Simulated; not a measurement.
# Dy2Te2Cu2, a composed functional: a self-consistent calculation at fixed positions

Program: an electronic-structure code (development build), plane waves with its own PAW datasets. The cell is a known structure type with other elements put in, at an estimated volume. It was generated, and needn't be a real material.

## Input

Lengths are in Å, energies in eV and positions fractional. Keys for the starting density, mixing and convergence are left out.

```yaml
crystal:
  lattice:
    - [3.8022355, 0.0, 0.0]
    - [0.0, 3.8022355, 0.0]
    - [0.0, 0.0, 9.77758766]
  atoms:
    - { symbol: Dy, position: [0.25, 0.25, 0.7238], spin: 5.0 }
    - { symbol: Dy, position: [0.75, 0.75, 0.2762], spin: -5.0 }
    - { symbol: Te, position: [0.25, 0.25, 0.1399], spin: 0.0 }
    - { symbol: Te, position: [0.75, 0.75, 0.8601], spin: 0.0 }
    - { symbol: Cu, position: [0.75, 0.25, 0.5], spin: 1.0 }
    - { symbol: Cu, position: [0.25, 0.75, 0.5], spin: -1.0 }
kpoints:
  mp_grid: { grid: [3, 3, 1], shift: [0, 0, 0] }
magnetization:
  spin_polarized: true
scf:
  occupations: { method: fermi_dirac }
hamiltonian:
  pseudopotentials: { kind: paw }
  xc:
    exchange: pbe
    correlation: pbe
    exx: { coeff: 0.488, omega: 0.232 }
basis:
  ecutwfc: 420
```

## Result

The hybrid ran on the mesh above. Its free energy and density were then corrected to a 5×5×2 mesh, by adding the change that a PBE run showed between the two meshes.

- Free energy: -48444.1043 eV per cell, -8074.0174 eV per atom (its zero depends on the PAW datasets)
- Valence electrons: 110
- k-points at the start of the run: 4
- Spin: collinear
- Total spin moment of the cell: about 0.0 μB

Electrons near each atom are the smooth valence density's integral over a sphere (radii in Å: Dy 1.40, Te 1.40, Cu 1.40). The spheres may overlap, only waves up to 11 Å⁻¹ are summed, and the values aren't ionic charges. The spin moments are the program's own, from other spheres that don't overlap.

| Atom | Electrons | Spin moment, μB |
|---|---|---|
| Dy 1 | 17.71 | 5.17 |
| Dy 2 | 17.71 | -5.17 |
| Te 3 | 14.28 | 0.05 |
| Te 4 | 14.28 | -0.05 |
| Cu 5 | 18.58 | 0.00 |
| Cu 6 | 18.58 | 0.00 |

Long-wave Fourier components of the smooth valence density, as its integral over the cell times exp(-iG·r), in electrons:

| h k l | d, Å | Re | Im |
|---|---|---|---|
| 0 0 1 | 9.778 | -23.8 | 0.00 |
| 0 0 2 | 4.889 | -1.20 | 0.00 |
| 0 1 1 | 3.544 | 10.6 | 0.00 |
| 0 1 -1 | 3.544 | -10.6 | 0.00 |
| 1 0 1 | 3.544 | 10.6 | 0.00 |
| 1 0 -1 | 3.544 | -10.6 | 0.00 |
| 0 0 3 | 3.259 | -35.8 | 0.00 |
| 0 1 2 | 3.001 | -26.5 | 0.00 |
| 0 1 -2 | 3.001 | 26.5 | 0.00 |
| 1 0 2 | 3.001 | -26.6 | 0.00 |
| 1 0 -2 | 3.001 | 26.6 | 0.00 |
| 1 1 0 | 2.689 | -12.0 | 0.00 |
| 1 -1 0 | 2.689 | 12.0 | 0.00 |
| 1 1 1 | 2.592 | -33.9 | 0.00 |

This state isn't known to be the ground state. An open f shell has many self-consistent states, and a run often ends in a higher one.
